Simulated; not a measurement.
# Zn2SrSb2, r2SCAN: a self-consistent calculation at fixed positions

Program: an electronic-structure code (development build), plane waves with its own PAW datasets. The cell is a known structure type with other elements put in, at an estimated volume, with no exact symmetry. It was generated, and needn't be a real material.

## Input

Lengths are in Å, energies in eV and positions fractional. Keys for the starting density, mixing and convergence are left out.

```yaml
crystal:
  lattice:
    - [2.21196642, 3.84015733, 0.15072147]
    - [-2.25167981, 3.86308596, 0.14959921]
    - [0.00192415, 0.29730631, 7.8489942]
  atoms:
    - { symbol: Zn, position: [0.349634, 0.342406, 0.648978] }
    - { symbol: Zn, position: [0.698213, 0.683218, 0.370443] }
    - { symbol: Sr, position: [0.992772, 0.954639, 0.991303] }
    - { symbol: Sb, position: [0.346371, 0.324157, 0.267153] }
    - { symbol: Sb, position: [0.688201, 0.654485, 0.726757] }
kpoints:
  mp_grid: { grid: [5, 5, 3], shift: [0.5, 0.0, 0.5] }
magnetization:
  spin_polarized: false
scf:
  occupations: { method: fermi_dirac }
  lower_state_search: "off"
hamiltonian:
  pseudopotentials: { kind: paw }
  xc: r2scan
basis:
  ecutwfc: 500
```

## Result

- Free energy: -23207.4979 eV per cell, -4641.4996 eV per atom (its zero depends on the PAW datasets)
- Energy extrapolated to zero smearing: -23207.4970 eV per cell
- Valence electrons: 64
- k-points at the start of the run: 38
- Spin: not polarised

Electrons near each atom are the smooth valence density's integral over a sphere (radii in Å: Zn 1.40, Sr 1.40, Sb 1.40). The spheres may overlap, only waves up to 11 Å⁻¹ are summed, and the values aren't ionic charges.

| Atom | Electrons |
|---|---|
| Zn 1 | 11.19 |
| Zn 2 | 11.20 |
| Sr 3 | 8.04 |
| Sb 4 | 13.29 |
| Sb 5 | 13.33 |

Long-wave Fourier components of the smooth valence density, as its integral over the cell times exp(-iG·r), in electrons:

| h k l | d, Å | Re | Im |
|---|---|---|---|
| 0 0 1 | 7.832 | -9.29 | 1.23 |
| 0 0 2 | 3.916 | -18.4 | 0.30 |
| 0 1 0 | 3.877 | -14.3 | 1.66 |
| 1 1 0 | 3.843 | -15.7 | 4.80 |
| 1 0 0 | 3.843 | -12.8 | 2.68 |
| 1 1 1 | 3.560 | 18.9 | 3.12 |
| 0 1 1 | 3.528 | 6.88 | -2.08 |
| 1 0 1 | 3.505 | 6.42 | -1.71 |
| 0 1 -1 | 3.424 | 16.6 | 2.20 |
| 1 0 -1 | 3.397 | 16.4 | -1.76 |
| 1 1 -1 | 3.350 | 7.18 | -0.62 |
| 1 1 2 | 2.854 | 22.9 | -3.37 |
| 0 1 2 | 2.809 | 3.39 | 5.45 |
| 1 0 2 | 2.798 | 3.20 | 3.32 |

This state isn't known to be the ground state.
